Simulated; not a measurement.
# ZnS, r2SCAN: a self-consistent calculation at fixed positions

Program: an electronic-structure code (development build), plane waves with its own PAW datasets. The cell is a crystal's, with a point defect. It was generated, and needn't be a real material.

## Input

Lengths are in Å, energies in eV and positions fractional. Keys for the starting density, mixing and convergence are left out.

```yaml
crystal:
  lattice:
    - [-0.01279, 2.563296, 2.673274]
    - [2.756433, 0.002727, 2.657757]
    - [2.77072, 2.562065, -0.011559]
  atoms:
    - { symbol: Zn, position: [0.053451, 0.038202, 0.963904] }
    - { symbol: S, position: [0.58801, 0.530758, 0.425136] }
kpoints:
  mp_grid: { grid: [6, 6, 6], shift: [0.0, 0.0, 0.0] }
magnetization:
  spin_polarized: false
scf:
  occupations: { method: tetrahedron }
  lower_state_search: "off"
hamiltonian:
  pseudopotentials: { kind: paw }
  xc: r2scan
basis:
  ecutwfc: 500
```

## Result

- Free energy: -4232.6246 eV per cell, -2116.3123 eV per atom (its zero depends on the PAW datasets)
- Valence electrons: 18
- k-points at the start of the run: 112
- Spin: not polarised

Electrons near each atom are the smooth valence density's integral over a sphere (radii in Å: Zn 1.40, S 1.32). The spheres may overlap, only waves up to 11 Å⁻¹ are summed, and the values aren't ionic charges.

| Atom | Electrons |
|---|---|
| Zn 1 | 10.93 |
| S 2 | 5.31 |

Long-wave Fourier components of the smooth valence density, as its integral over the cell times exp(-iG·r), in electrons:

| h k l | d, Å | Re | Im |
|---|---|---|---|
| 1 0 0 | 3.086 | 5.66 | -1.32 |
| 0 0 1 | 3.084 | 5.81 | 0.62 |
| 1 1 1 | 3.068 | 5.31 | -2.15 |
| 0 1 0 | 3.063 | 5.53 | -1.49 |
| 0 1 1 | 2.770 | 10.2 | 0.49 |
| 1 1 0 | 2.671 | 8.11 | -5.67 |
| 1 0 1 | 2.561 | 9.48 | -0.99 |
| 1 0 -1 | 1.932 | 5.66 | -3.89 |
| 1 2 1 | 1.913 | 5.72 | -3.74 |
| 1 1 2 | 1.881 | 6.63 | -0.65 |
| 1 -1 0 | 1.880 | 6.62 | -0.77 |
| 2 1 1 | 1.850 | 5.01 | -4.18 |
| 0 1 -1 | 1.847 | 5.77 | -3.01 |
| 0 1 2 | 1.657 | 5.26 | 1.07 |

This state isn't known to be the ground state.
